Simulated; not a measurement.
# Mn2Cu6N2, LDA +U: a self-consistent calculation at fixed positions

Program: an electronic-structure code (development build), plane waves with its own PAW datasets. The cell is a known structure type with other elements put in, at an estimated volume. It was generated, and needn't be a real material.

## Input

Lengths are in Å, energies in eV and positions fractional. Keys for the starting density, mixing and convergence are left out.

```yaml
crystal:
  lattice:
    - [3.822003, 3.822003, 0.0]
    - [0.0, 3.822003, 3.822003]
    - [3.822003, 0.0, 3.822003]
  atoms:
    - { symbol: Mn, position: [0.0, 0.0, 0.0] }
    - { symbol: Mn, position: [0.5, 0.5, 0.5] }
    - { symbol: Cu, position: [0.0, 0.5, 0.0] }
    - { symbol: Cu, position: [0.5, 0.0, 0.5] }
    - { symbol: Cu, position: [0.0, 0.0, 0.5] }
    - { symbol: Cu, position: [0.5, 0.5, 0.0] }
    - { symbol: Cu, position: [0.0, 0.5, 0.5] }
    - { symbol: Cu, position: [0.5, 0.0, 0.0] }
    - { symbol: "N", position: [0.25, 0.25, 0.25] }
    - { symbol: "N", position: [0.75, 0.75, 0.75] }
kpoints:
  mp_grid: { grid: [4, 4, 4], shift: [0.0, 0.0, 0.0] }
magnetization:
  spin_polarized: true
scf:
  occupations: { method: fermi_dirac }
hamiltonian:
  pseudopotentials: { kind: paw }
  xc: lda
  hubbard:
    projectors: all-electron-ortho-atomic
    sites:
      - { species: Cu, l: d, u_eff: 3.72 }
      - { species: Mn, l: d, u_eff: 4.87 }
      - { species: "N", l: p, u_eff: 0.0 }
    v: [{ species: [Cu, "N"], l: [d, p], v: 1.18, r_cut: 2.293 }]
basis:
  ecutwfc: 420
```

## Result

- Free energy: -47753.2228 eV per cell, -4775.3223 eV per atom (its zero depends on the PAW datasets)
- Energy extrapolated to zero smearing: -47753.1451 eV per cell
- Valence electrons: 154
- k-points at the start of the run: 36 (the crystal's symmetry wasn't imposed)
- Spin: collinear
- Total spin moment of the cell: about 9.8 μB

Electrons near each atom are the smooth valence density's integral over a sphere (radii in Å: Mn 1.40, Cu 1.40, N 1.02). The spheres may overlap, only waves up to 11 Å⁻¹ are summed, and the values aren't ionic charges. The spin moments are the program's own, from other spheres that don't overlap.

| Atom | Electrons | Spin moment, μB |
|---|---|---|
| Mn 1 | 14.23 | 4.39 |
| Mn 2 | 14.23 | 4.39 |
| Cu 3 | 19.35 | 0.06 |
| Cu 4 | 19.35 | 0.06 |
| Cu 5 | 19.35 | 0.06 |
| Cu 6 | 19.35 | 0.06 |
| Cu 7 | 19.35 | 0.06 |
| Cu 8 | 19.35 | 0.06 |
| N 9 | 5.03 | 0.10 |
| N 10 | 5.03 | 0.10 |

Long-wave Fourier components of the smooth valence density, as its integral over the cell times exp(-iG·r), in electrons:

| h k l | d, Å | Re | Im |
|---|---|---|---|
| 0 1 1 | 3.822 | -16.4 | 0.00 |
| 1 0 1 | 3.822 | -16.4 | 0.00 |
| 1 1 0 | 3.822 | -16.4 | 0.00 |
| 0 1 -1 | 2.703 | -2.47 | 0.00 |
| 1 0 -1 | 2.703 | -2.47 | 0.00 |
| 1 1 2 | 2.703 | -2.47 | 0.00 |
| 1 2 1 | 2.703 | -2.47 | 0.00 |
| 1 -1 0 | 2.703 | -2.47 | 0.00 |
| 2 1 1 | 2.703 | -2.47 | 0.00 |
| 0 0 2 | 2.207 | 85.0 | 0.00 |
| 0 2 0 | 2.207 | 85.0 | 0.00 |
| 2 0 0 | 2.207 | 85.0 | 0.00 |
| 2 2 2 | 2.207 | 85.0 | 0.00 |
| 0 2 2 | 1.911 | 83.9 | 0.00 |

This state isn't known to be the ground state.
